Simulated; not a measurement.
# LuCu5, a composed functional: a self-consistent calculation at fixed positions

Program: an electronic-structure code (development build), plane waves with its own PAW datasets. The cell is strained, with displaced atoms. It was generated, and needn't be a real material.

## Input

Lengths are in Å, energies in eV and positions fractional. Keys for the starting density, mixing and convergence are left out.

```yaml
crystal:
  lattice:
    - [0.01923, 3.500322, 3.592131]
    - [3.514967, 0.046254, 3.565106]
    - [3.520401, 3.478732, 0.04082]
  atoms:
    - { symbol: Lu, position: [0.003127, 0.009111, 0.977789] }
    - { symbol: Cu, position: [0.642093, 0.610365, 0.628601], spin: 1.0 }
    - { symbol: Cu, position: [0.076869, 0.655609, 0.625275], spin: 1.0 }
    - { symbol: Cu, position: [0.665942, 0.630089, 0.09457], spin: 1.0 }
    - { symbol: Cu, position: [0.611079, 0.16822, 0.616889], spin: -1.0 }
    - { symbol: Cu, position: [0.247722, 0.265548, 0.242078], spin: -1.0 }
kpoints:
  mp_grid: { grid: [5, 5, 5], shift: [0, 0, 0] }
magnetization:
  spin_polarized: true
scf:
  occupations: { method: gaussian, width: 0.0338 }
hamiltonian:
  pseudopotentials: { kind: paw }
  xc:
    exchange: pbe
    correlation: pbe
    exx: { coeff: 0.234, omega: 0.137 }
basis:
  ecutwfc: 420
```

## Result

- Free energy: -47853.6834 eV per cell, -7975.6139 eV per atom (its zero depends on the PAW datasets)
- Energy extrapolated to zero smearing: -47853.6832 eV per cell
- Valence electrons: 120
- k-points at the start of the run: 63
- Spin: collinear
- Total spin moment of the cell: about 0.2 μB

Electrons near each atom are the smooth valence density's integral over a sphere (radii in Å: Lu 1.40, Cu 1.40). The spheres may overlap, only waves up to 11 Å⁻¹ are summed, and the values aren't ionic charges. The spin moments are the program's own, from other spheres that don't overlap.

| Atom | Electrons | Spin moment, μB |
|---|---|---|
| Lu 1 | 22.81 | 0.02 |
| Cu 2 | 18.78 | 0.01 |
| Cu 3 | 18.86 | 0.00 |
| Cu 4 | 18.86 | 0.02 |
| Cu 5 | 18.76 | 0.01 |
| Cu 6 | 18.29 | 0.01 |

Long-wave Fourier components of the smooth valence density, as the integral over the cell of the density times exp(-iG·r), in electrons:

| h k l | d, Å | Re | Im |
|---|---|---|---|
| 1 1 1 | 4.094 | -3.46 | -4.32 |
| 1 0 0 | 4.064 | 3.60 | 13.0 |
| 0 0 1 | 4.032 | -0.92 | 11.6 |
| 0 1 0 | 4.023 | -6.61 | 4.22 |
| 1 1 0 | 3.558 | -0.49 | 0.17 |
| 0 1 1 | 3.508 | 1.99 | 2.05 |
| 1 0 1 | 3.466 | -0.60 | 0.78 |
| 2 1 1 | 2.507 | 28.9 | -8.22 |
| 1 2 1 | 2.503 | 29.3 | 0.01 |
| 1 0 -1 | 2.493 | 30.1 | -1.73 |
| 1 1 2 | 2.474 | 28.0 | 3.13 |
| 0 1 -1 | 2.459 | 28.5 | 1.23 |
| 1 -1 0 | 2.457 | 29.9 | -14.4 |
| 2 2 1 | 2.153 | 31.1 | -27.2 |

This state isn't known to be the ground state.
